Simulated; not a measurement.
# OBa3, PBE: a self-consistent calculation at fixed positions

Program: an electronic-structure code (development build), plane waves with its own PAW datasets. The system is an isolated atom, molecule or cluster in a periodic box.

## Input

Lengths are in Å, energies in eV and positions fractional. Keys for the starting density, mixing and convergence are left out.

```yaml
crystal:
  lattice:
    - [14.197186, 0.0, 0.0]
    - [0.0, 17.449617, 0.0]
    - [0.0, 0.0, 14.253313]
  atoms:
    - { symbol: O, position: [0.420458477, 0.667077783, 0.578645243] }
    - { symbol: Ba, position: [0.590808689, 0.597749663, 0.583370833] }
    - { symbol: Ba, position: [0.501477862, 0.448260301, 0.407580008] }
    - { symbol: Ba, position: [0.409191311, 0.332922217, 0.592419992] }
kpoints:
  mp_grid: { grid: [1, 1, 1], shift: [0.0, 0.0, 0.0] }
magnetization:
  spin_polarized: false
scf:
  occupations: { method: fermi_dirac }
  lower_state_search: "off"
hamiltonian:
  pseudopotentials: { kind: paw }
  xc: pbe
basis:
  ecutwfc: 420
```

## Result

- Free energy: -18409.6272 eV per cell, -4602.4068 eV per atom (its zero depends on the PAW datasets)
- Energy extrapolated to zero smearing: -18409.4139 eV per cell
- Valence electrons: 36
- k-points at the start of the run: 1
- Spin: not polarised

Electrons near each atom are the smooth valence density's integral over a sphere (radii in Å: O 0.95, Ba 1.40). The spheres may overlap, only waves up to 11 Å⁻¹ are summed, and the values aren't ionic charges.

| Atom | Electrons |
|---|---|
| O 1 | 5.31 |
| Ba 2 | 7.34 |
| Ba 3 | 7.35 |
| Ba 4 | 7.32 |

Long-wave Fourier components of the smooth valence density, as its integral over the cell times exp(-iG·r), in electrons:

| h k l | d, Å | Re | Im |
|---|---|---|---|
| 0 1 0 | 17.450 | -24.6 | -0.28 |
| 0 0 1 | 14.253 | -29.3 | 7.62 |
| 1 0 0 | 14.197 | -30.5 | -3.18 |
| 0 1 1 | 11.039 | 17.5 | -3.33 |
| 0 1 -1 | 11.039 | 22.5 | 2.58 |
| 1 1 0 | 11.013 | 17.1 | 0.18 |
| 1 -1 0 | 11.013 | 25.1 | -0.33 |
| 1 0 1 | 10.059 | 26.7 | -3.01 |
| 1 0 -1 | 10.059 | 23.1 | 8.10 |
| 0 2 0 | 8.725 | 2.14 | -0.76 |
| 1 1 1 | 8.714 | -11.9 | 0.13 |
| 1 1 -1 | 8.714 | -16.4 | 0.57 |
| 1 -1 1 | 8.714 | -22.8 | 3.64 |
| 1 -1 -1 | 8.714 | -17.6 | -4.04 |

This state isn't known to be the ground state.
